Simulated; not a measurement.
# TmPb3, PBEsol: a self-consistent calculation at fixed positions

Program: an electronic-structure code (development build), plane waves with its own PAW datasets. The cell is a known structure type with other elements put in, at an estimated volume. It was generated, and needn't be a real material.

## Input

Lengths are in Å, energies in eV and positions fractional. Keys for the starting density, mixing and convergence are left out.

```yaml
crystal:
  lattice:
    - [4.841781, 0.0, 0.0]
    - [0.0, 4.841781, 0.0]
    - [0.0, 0.0, 4.841781]
  atoms:
    - { symbol: Tm, position: [0.0, 0.0, 0.0] }
    - { symbol: Pb, position: [0.0, 0.5, 0.5] }
    - { symbol: Pb, position: [0.5, 0.0, 0.5] }
    - { symbol: Pb, position: [0.5, 0.5, 0.0] }
kpoints:
  mp_grid: { grid: [4, 4, 4], shift: [0.0, 0.0, 0.0] }
magnetization:
  spin_polarized: false
scf:
  occupations: { method: fermi_dirac, width: 0.0259 }
  lower_state_search: "off"
hamiltonian:
  pseudopotentials: { kind: paw }
  xc: pbesol
basis:
  ecutwfc: 420
```

## Result

- Free energy: -48061.5038 eV per cell, -12015.3760 eV per atom (its zero depends on the PAW datasets)
- Energy extrapolated to zero smearing: -48061.4856 eV per cell
- Valence electrons: 65
- k-points at the start of the run: 10
- Spin: not polarised

Electrons near each atom are the smooth valence density's integral over a sphere (radii in Å: Tm 1.40, Pb 1.40). The spheres may overlap, only waves up to 11 Å⁻¹ are summed, and the values aren't ionic charges.

| Atom | Electrons |
|---|---|
| Tm 1 | 20.83 |
| Pb 2 | 12.03 |
| Pb 3 | 12.03 |
| Pb 4 | 12.03 |

Long-wave Fourier components of the smooth valence density, as its integral over the cell times exp(-iG·r), in electrons:

| h k l | d, Å | Re | Im |
|---|---|---|---|
| 0 0 1 | 4.842 | 8.65 | 0.00 |
| 0 1 0 | 4.842 | 8.65 | 0.00 |
| 1 0 0 | 4.842 | 8.65 | 0.00 |
| 0 1 1 | 3.424 | 8.39 | 0.00 |
| 0 1 -1 | 3.424 | 8.39 | 0.00 |
| 1 0 1 | 3.424 | 8.39 | 0.00 |
| 1 0 -1 | 3.424 | 8.39 | 0.00 |
| 1 1 0 | 3.424 | 8.39 | 0.00 |
| 1 -1 0 | 3.424 | 8.39 | 0.00 |
| 1 1 1 | 2.795 | 35.8 | 0.00 |
| 1 1 -1 | 2.795 | 35.8 | 0.00 |
| 1 -1 1 | 2.795 | 35.8 | 0.00 |
| 1 -1 -1 | 2.795 | 35.8 | 0.00 |
| 0 0 2 | 2.421 | 31.0 | 0.00 |

This state isn't known to be the ground state.
